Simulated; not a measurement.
# KYbS2Li2Pt2, PBE: a self-consistent calculation at fixed positions

Program: an electronic-structure code (development build), plane waves with its own PAW datasets. The cell is a stack of two films. It was generated, and needn't be a real material.

## Input

Lengths are in Å, energies in eV and positions fractional. Keys for the starting density, mixing and convergence are left out.

```yaml
crystal:
  lattice:
    - [4.154089, -0.0012, 0.004871]
    - [2.078084, -3.59522, 0.00431]
    - [0.013113, -0.005826, 11.207534]
  atoms:
    - { symbol: K, position: [0.799829, 0.108198, 0.513905] }
    - { symbol: Yb, position: [0.10435, 0.516531, 0.225488] }
    - { symbol: S, position: [0.499399, 0.778964, 0.341941] }
    - { symbol: S, position: [0.822279, 0.110596, 0.095855] }
    - { symbol: Li, position: [0.979616, 0.514597, 0.689729] }
    - { symbol: Li, position: [0.217657, 0.852986, 0.773275] }
    - { symbol: Pt, position: [0.61455, 0.24979, 0.8669] }
    - { symbol: Pt, position: [0.029972, 0.487479, 0.944499] }
kpoints:
  mp_grid: { grid: [5, 5, 2], shift: [0.5, 0.5, 0.5] }
magnetization:
  spin_polarized: false
scf:
  occupations: { method: fermi_dirac }
  lower_state_search: "off"
hamiltonian:
  pseudopotentials: { kind: paw }
  xc: pbe
basis:
  ecutwfc: 420
```

## Result

- Free energy: -42595.8960 eV per cell, -5324.4870 eV per atom (its zero depends on the PAW datasets)
- Energy extrapolated to zero smearing: -42595.7665 eV per cell
- Valence electrons: 87
- k-points at the start of the run: 25
- Spin: not polarised

Electrons near each atom are the smooth valence density's integral over a sphere (radii in Å: K 1.40, Yb 1.40, S 1.32, Li 1.40, Pt 1.40). The spheres may overlap, only waves up to 11 Å⁻¹ are summed, and the values aren't ionic charges.

| Atom | Electrons |
|---|---|
| K 1 | 7.90 |
| Yb 2 | 22.10 |
| S 3 | 5.42 |
| S 4 | 5.31 |
| Li 5 | 2.59 |
| Li 6 | 3.05 |
| Pt 7 | 17.16 |
| Pt 8 | 17.09 |

Long-wave Fourier components of the smooth valence density, as its integral over the cell times exp(-iG·r), in electrons:

| h k l | d, Å | Re | Im |
|---|---|---|---|
| 0 0 1 | 11.207 | 24.0 | -5.92 |
| 0 0 2 | 5.604 | -7.19 | 16.8 |
| 0 0 3 | 3.736 | -14.4 | 29.5 |
| 1 1 0 | 3.598 | -10.0 | 23.4 |
| 1 0 0 | 3.596 | 19.2 | 1.74 |
| 0 1 0 | 3.595 | -23.4 | -12.2 |
| 1 1 1 | 3.428 | -5.58 | 22.6 |
| 1 0 1 | 3.425 | -5.05 | -14.1 |
| 0 1 1 | 3.424 | -4.48 | 2.60 |
| 1 1 -1 | 3.423 | -12.4 | -4.77 |
| 1 0 -1 | 3.422 | 20.8 | 10.4 |
| 0 1 -1 | 3.422 | -27.1 | -19.5 |
| 1 1 2 | 3.031 | 6.05 | -3.87 |
| 1 0 2 | 3.029 | -7.19 | 4.20 |

This state isn't known to be the ground state.
